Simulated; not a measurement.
# Rb2F6Ge, r2SCAN: a self-consistent calculation at fixed positions

Program: an electronic-structure code (development build), plane waves with its own PAW datasets. The cell is a slab in vacuum. It was generated, and needn't be a real material.

## Input

Lengths are in Å, energies in eV and positions fractional. Keys for the starting density, mixing and convergence are left out.

```yaml
crystal:
  lattice:
    - [4.709292, 0.0, 0.0]
    - [-0.152975, -6.023914, 0.0]
    - [0.0, 0.0, 16.795762]
  atoms:
    - { symbol: Rb, position: [0.673074, 0.256074, 0.251803] }
    - { symbol: Rb, position: [0.303438, 0.256152, 0.050371] }
    - { symbol: F, position: [0.19584, 0.539746, 0.191522] }
    - { symbol: F, position: [0.188106, 0.971426, 0.193467] }
    - { symbol: F, position: [0.198118, 0.757895, 0.066027] }
    - { symbol: F, position: [0.771763, 0.965431, 0.109221] }
    - { symbol: F, position: [0.760078, 0.755324, 0.238239] }
    - { symbol: F, position: [0.777268, 0.532146, 0.108805] }
    - { symbol: Ge, position: [0.980398, 0.75242, 0.150522] }
kpoints:
  mp_grid: { grid: [4, 3, 1], shift: [0.0, 0.0, 0.0] }
magnetization:
  spin_polarized: false
scf:
  occupations: { method: fermi_dirac, width: 0.0139 }
  lower_state_search: "off"
hamiltonian:
  pseudopotentials: { kind: paw }
  xc: r2scan
basis:
  ecutwfc: 500
```

## Result

- Free energy: -15725.7442 eV per cell, -1747.3049 eV per atom (its zero depends on the PAW datasets)
- Energy extrapolated to zero smearing: -15725.7442 eV per cell
- Valence electrons: 74
- k-points at the start of the run: 7
- Spin: not polarised

Electrons near each atom are the smooth valence density's integral over a sphere (radii in Å: Rb 1.40, F 0.96, Ge 1.40). The spheres may overlap, only waves up to 11 Å⁻¹ are summed, and the values aren't ionic charges.

| Atom | Electrons |
|---|---|
| Rb 1 | 7.44 |
| Rb 2 | 7.44 |
| F 3 | 6.79 |
| F 4 | 6.80 |
| F 5 | 6.80 |
| F 6 | 6.79 |
| F 7 | 6.77 |
| F 8 | 6.80 |
| Ge 9 | 15.74 |

Long-wave Fourier components of the smooth valence density, as the integral over the cell of the density times exp(-iG·r), in electrons:

| h k l | d, Å | Re | Im |
|---|---|---|---|
| 0 0 1 | 16.796 | 38.9 | -54.3 |
| 0 0 2 | 8.398 | -15.4 | -45.6 |
| 0 1 0 | 6.024 | 0.30 | 17.4 |
| 0 1 1 | 5.670 | 14.6 | 10.1 |
| 0 1 -1 | 5.670 | -14.4 | 10.6 |
| 0 0 3 | 5.599 | -24.4 | -7.65 |
| 0 1 2 | 4.895 | 17.2 | -6.16 |
| 0 1 -2 | 4.895 | -17.6 | -5.70 |
| 1 0 0 | 4.708 | 15.3 | 2.04 |
| 1 0 1 | 4.533 | 15.1 | -16.5 |
| 1 0 -1 | 4.533 | 4.18 | 8.02 |
| 0 0 4 | 4.199 | -5.53 | 3.70 |
| 1 0 2 | 4.106 | -5.36 | -24.2 |
| 1 0 -2 | 4.106 | -3.10 | 6.67 |

This state isn't known to be the ground state.
